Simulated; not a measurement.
# MoO6CoSr2, a composed functional: a self-consistent calculation at fixed positions

Program: an electronic-structure code (development build), plane waves with its own PAW datasets. The cell is strained, with displaced atoms. It was generated, and needn't be a real material.

## Input

Lengths are in Å, energies in eV and positions fractional. Keys for the starting density, mixing and convergence are left out.

```yaml
crystal:
  lattice:
    - [0.069138, 3.817448, 3.866153]
    - [4.16647, -0.010136, 3.945427]
    - [4.145023, 3.875274, 0.011311]
  atoms:
    - { symbol: Mo, position: [0.021159, 0.970359, 0.998564] }
    - { symbol: O, position: [0.763293, 0.273667, 0.218894] }
    - { symbol: O, position: [0.296601, 0.79211, 0.201892] }
    - { symbol: O, position: [0.285046, 0.746871, 0.696895] }
    - { symbol: O, position: [0.787809, 0.21102, 0.723615] }
    - { symbol: O, position: [0.255784, 0.26368, 0.745868] }
    - { symbol: O, position: [0.772701, 0.714802, 0.272735] }
    - { symbol: Co, position: [0.489625, 0.542359, 0.456385] }
    - { symbol: Sr, position: [0.26153, 0.236649, 0.274569] }
    - { symbol: Sr, position: [0.781204, 0.795712, 0.700391] }
kpoints:
  mp_grid: { grid: [4, 4, 4], shift: [0.5, 0.0, 0.0] }
magnetization:
  spin_polarized: false
scf:
  occupations: { method: fermi_dirac, width: 0.0735 }
  lower_state_search: "off"
hamiltonian:
  pseudopotentials: { kind: paw }
  xc: { exchange: rpw86, correlation: pbe }
basis:
  ecutwfc: 420
```

## Result

- Free energy: -20757.5230 eV per cell, -2075.7523 eV per atom (its zero depends on the PAW datasets)
- Energy extrapolated to zero smearing: -20757.4758 eV per cell
- Valence electrons: 87
- k-points at the start of the run: 32
- Spin: not polarised

Electrons near each atom are the smooth valence density's integral over a sphere (radii in Å: Mo 1.40, O 0.95, Co 1.39, Sr 1.40). The spheres may overlap, only waves up to 11 Å⁻¹ are summed, and the values aren't ionic charges.

| Atom | Electrons |
|---|---|
| Mo 1 | 13.10 |
| O 2 | 5.63 |
| O 3 | 5.83 |
| O 4 | 5.70 |
| O 5 | 5.68 |
| O 6 | 5.65 |
| O 7 | 5.73 |
| Co 8 | 17.92 |
| Sr 9 | 8.07 |
| Sr 10 | 8.08 |

Long-wave Fourier components of the smooth valence density, as the integral over the cell of the density times exp(-iG·r), in electrons:

| h k l | d, Å | Re | Im |
|---|---|---|---|
| 0 1 0 | 4.607 | -1.24 | 5.24 |
| 1 1 1 | 4.587 | -7.80 | -0.36 |
| 0 0 1 | 4.576 | -7.76 | -3.94 |
| 1 0 0 | 4.485 | -3.94 | -2.23 |
| 0 1 1 | 4.120 | 21.2 | 2.60 |
| 1 1 0 | 3.899 | 20.8 | -4.16 |
| 1 0 1 | 3.851 | 20.5 | 4.11 |
| 1 2 1 | 2.865 | 17.7 | -2.88 |
| 1 1 2 | 2.831 | 18.7 | -1.54 |
| 1 0 -1 | 2.800 | 17.7 | -5.55 |
| 1 -1 0 | 2.796 | 18.1 | 3.01 |
| 0 1 -1 | 2.764 | 16.5 | -8.16 |
| 2 1 1 | 2.716 | 18.5 | 1.87 |
| 1 2 2 | 2.476 | -7.37 | 0.61 |

This state isn't known to be the ground state. Spin polarisation was switched off, and a magnetic state may lie much lower.
